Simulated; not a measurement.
# Ge6Yb10, PBE: a self-consistent calculation at fixed positions

Program: an electronic-structure code (development build), plane waves with its own PAW datasets. The cell matches entry 1533952 of the Crystallography Open Database, at 0.979 times its volume per atom.

## Input

Lengths are in Å, energies in eV and positions fractional. Keys for the starting density, mixing and convergence are left out.

```yaml
crystal:
  lattice:
    - [4.177461, 7.235573, 0.0]
    - [-4.177461, 7.235573, 0.0]
    - [0.0, 0.0, 6.429308]
  atoms:
    - { symbol: Ge, position: [0.6073, 0.3927, 0.25] }
    - { symbol: Ge, position: [0.6073, 0.0, 0.75] }
    - { symbol: Ge, position: [0.0, 0.6073, 0.25] }
    - { symbol: Ge, position: [0.3927, 0.6073, 0.75] }
    - { symbol: Ge, position: [0.3927, 0.0, 0.25] }
    - { symbol: Ge, position: [0.0, 0.3927, 0.75] }
    - { symbol: Yb, position: [0.3333, 0.3334, 0.0] }
    - { symbol: Yb, position: [0.6666, 0.6667, 0.5] }
    - { symbol: Yb, position: [0.6667, 0.6666, 0.0] }
    - { symbol: Yb, position: [0.3334, 0.3333, 0.5] }
    - { symbol: Yb, position: [0.252, 0.748, 0.25] }
    - { symbol: Yb, position: [0.252, 0.0, 0.75] }
    - { symbol: Yb, position: [0.0, 0.252, 0.25] }
    - { symbol: Yb, position: [0.748, 0.252, 0.75] }
    - { symbol: Yb, position: [0.748, 0.0, 0.25] }
    - { symbol: Yb, position: [0.0, 0.748, 0.75] }
kpoints:
  mp_grid: { grid: [3, 3, 3], shift: [0.0, 0.0, 0.5] }
magnetization:
  spin_polarized: false
scf:
  occupations: { method: fermi_dirac }
  lower_state_search: "off"
hamiltonian:
  pseudopotentials: { kind: paw }
  xc: pbe
basis:
  ecutwfc: 420
```

## Result

- Free energy: -163730.2491 eV per cell, -10233.1406 eV per atom (its zero depends on the PAW datasets)
- Energy extrapolated to zero smearing: -163729.5714 eV per cell
- Valence electrons: 324
- k-points at the start of the run: 10
- Spin: not polarised

Electrons near each atom are the smooth valence density's integral over a sphere (radii in Å: Ge 1.40, Yb 1.40). The spheres may overlap, only waves up to 11 Å⁻¹ are summed, and the values aren't ionic charges.

| Atom | Electrons |
|---|---|
| Ge 1 | 13.06 |
| Ge 2 | 13.06 |
| Ge 3 | 13.06 |
| Ge 4 | 13.06 |
| Ge 5 | 13.06 |
| Ge 6 | 13.06 |
| Yb 7 | 22.10 |
| Yb 8 | 22.10 |
| Yb 9 | 22.10 |
| Yb 10 | 22.10 |
| Yb 11 | 22.00 |
| Yb 12 | 22.00 |
| Yb 13 | 22.00 |
| Yb 14 | 22.00 |
| Yb 15 | 22.00 |
| Yb 16 | 22.00 |

Long-wave Fourier components of the smooth valence density, as its integral over the cell times exp(-iG·r), in electrons:

| h k l | d, Å | Re | Im |
|---|---|---|---|
| 0 1 0 | 7.236 | -15.9 | 0.00 |
| 1 0 0 | 7.236 | -15.9 | 0.00 |
| 1 1 0 | 7.236 | -15.9 | 0.00 |
| 0 1 1 | 4.806 | -0.02 | 0.00 |
| 0 1 -1 | 4.806 | -0.02 | 0.00 |
| 1 0 1 | 4.806 | 0.02 | 0.00 |
| 1 0 -1 | 4.806 | 0.02 | 0.00 |
| 1 -1 0 | 4.178 | 6.82 | 0.00 |
| 1 2 0 | 4.178 | 6.82 | 0.00 |
| 2 1 0 | 4.178 | 6.82 | 0.00 |
| 0 2 0 | 3.618 | -41.7 | 0.00 |
| 2 0 0 | 3.618 | -41.7 | 0.00 |
| 2 2 0 | 3.618 | -41.7 | 0.00 |
| 1 -1 1 | 3.503 | 25.1 | 0.00 |

This state isn't known to be the ground state.
